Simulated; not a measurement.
# ZrGeLu2, RPBE: a self-consistent calculation at fixed positions

Program: an electronic-structure code (development build), plane waves with its own PAW datasets. The cell is a known structure type with other elements put in, then strained and with its atoms displaced. It was generated, and needn't be a real material.

## Input

Lengths are in Å, energies in eV and positions fractional. Keys for the starting density, mixing and convergence are left out.

```yaml
crystal:
  lattice:
    - [-0.10848, 3.387372, 3.547751]
    - [3.458809, -0.129587, 3.568858]
    - [3.421262, 3.370933, -0.09204]
  atoms:
    - { symbol: Zr, position: [0.499117, 0.510667, 0.516447] }
    - { symbol: Ge, position: [0.003535, 0.999511, 0.003142] }
    - { symbol: Lu, position: [0.250046, 0.239941, 0.265603] }
    - { symbol: Lu, position: [0.753857, 0.737272, 0.760634] }
kpoints:
  mp_grid: { grid: [5, 4, 5], shift: [0.5, 0.5, 0.0] }
magnetization:
  spin_polarized: false
scf:
  occupations: { method: fermi_dirac }
  lower_state_search: "off"
hamiltonian:
  pseudopotentials: { kind: paw }
  xc: rpbe
basis:
  ecutwfc: 420
```

## Result

- Free energy: -37980.6554 eV per cell, -9495.1639 eV per atom (its zero depends on the PAW datasets)
- Energy extrapolated to zero smearing: -37980.5583 eV per cell
- Valence electrons: 76
- k-points at the start of the run: 50
- Spin: not polarised

Electrons near each atom are the smooth valence density's integral over a sphere (radii in Å: Zr 1.40, Ge 1.40, Lu 1.40). The spheres may overlap, only waves up to 11 Å⁻¹ are summed, and the values aren't ionic charges.

| Atom | Electrons |
|---|---|
| Zr 1 | 10.24 |
| Ge 2 | 12.92 |
| Lu 3 | 23.06 |
| Lu 4 | 23.08 |

Long-wave Fourier components of the smooth valence density, as its integral over the cell times exp(-iG·r), in electrons:

| h k l | d, Å | Re | Im |
|---|---|---|---|
| 0 1 0 | 4.130 | 2.92 | 0.57 |
| 1 0 0 | 4.096 | 3.74 | -0.30 |
| 0 0 1 | 4.065 | 2.69 | 0.66 |
| 1 1 1 | 3.928 | 3.91 | 0.85 |
| 1 1 0 | 3.602 | -20.0 | -2.91 |
| 0 1 1 | 3.491 | -19.9 | -0.97 |
| 1 0 1 | 3.440 | -19.6 | 2.39 |
| 1 0 -1 | 2.534 | 44.0 | 2.65 |
| 0 1 -1 | 2.530 | 43.7 | 5.08 |
| 1 -1 0 | 2.504 | 43.6 | -2.42 |
| 1 2 1 | 2.481 | 43.2 | 0.10 |
| 2 1 1 | 2.448 | 42.8 | -2.30 |
| 1 1 2 | 2.400 | 41.8 | -4.76 |
| 1 1 -1 | 2.180 | 4.56 | -0.08 |

This state isn't known to be the ground state.
